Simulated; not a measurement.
# Ru4YCd, PBE: a self-consistent calculation at fixed positions

Program: an electronic-structure code (development build), plane waves with its own PAW datasets. The cell is a known structure type with other elements put in, then strained and with its atoms displaced. It was generated, and needn't be a real material.

## Input

Lengths are in Å, energies in eV and positions fractional. Keys for the starting density, mixing and convergence are left out.

```yaml
crystal:
  lattice:
    - [-0.008841, 3.67082, 3.664774]
    - [3.657351, 1.7e-05, 3.655916]
    - [3.662196, 3.666808, -0.004829]
  atoms:
    - { symbol: Ru, position: [0.634057, 0.5993, 0.614294] }
    - { symbol: Ru, position: [0.131099, 0.62342, 0.60456] }
    - { symbol: Ru, position: [0.648866, 0.611947, 0.099865] }
    - { symbol: Ru, position: [0.625885, 0.141053, 0.613931] }
    - { symbol: "Y", position: [0.229909, 0.253033, 0.234532] }
    - { symbol: Cd, position: [0.014134, 0.980331, 0.997661] }
kpoints:
  mp_grid: { grid: [4, 4, 4], shift: [0.5, 0.0, 0.0] }
magnetization:
  spin_polarized: false
scf:
  occupations: { method: gaussian, width: 0.1689 }
  lower_state_search: "off"
hamiltonian:
  pseudopotentials: { kind: paw }
  xc: pbe
basis:
  ecutwfc: 420
```

## Result

- Free energy: -35617.3276 eV per cell, -5936.2213 eV per atom (its zero depends on the PAW datasets)
- Energy extrapolated to zero smearing: -35617.2630 eV per cell
- Valence electrons: 95
- k-points at the start of the run: 32
- Spin: not polarised

Electrons near each atom are the smooth valence density's integral over a sphere (radii in Å: Ru 1.40, Y 1.40, Cd 1.40). The spheres may overlap, only waves up to 11 Å⁻¹ are summed, and the values aren't ionic charges.

| Atom | Electrons |
|---|---|
| Ru 1 | 15.41 |
| Ru 2 | 15.39 |
| Ru 3 | 15.38 |
| Ru 4 | 15.42 |
| Y 5 | 9.10 |
| Cd 6 | 18.86 |

Long-wave Fourier components of the smooth valence density, as its integral over the cell times exp(-iG·r), in electrons:

| h k l | d, Å | Re | Im |
|---|---|---|---|
| 1 0 0 | 4.241 | 1.30 | 10.0 |
| 0 0 1 | 4.234 | -1.41 | 9.32 |
| 1 1 1 | 4.227 | -2.93 | -9.23 |
| 0 1 0 | 4.227 | -4.44 | 8.82 |
| 1 0 1 | 3.669 | 8.49 | -2.57 |
| 0 1 1 | 3.664 | 10.3 | 1.65 |
| 1 1 0 | 3.663 | 10.6 | -0.15 |
| 1 0 -1 | 2.595 | 16.6 | 1.16 |
| 1 -1 0 | 2.594 | 15.6 | -6.04 |
| 2 1 1 | 2.594 | 16.1 | -1.41 |
| 1 1 2 | 2.591 | 16.4 | 0.16 |
| 0 1 -1 | 2.591 | 16.3 | 2.70 |
| 1 2 1 | 2.586 | 16.4 | 3.63 |
| 2 0 1 | 2.214 | 17.7 | 12.1 |

This state isn't known to be the ground state.
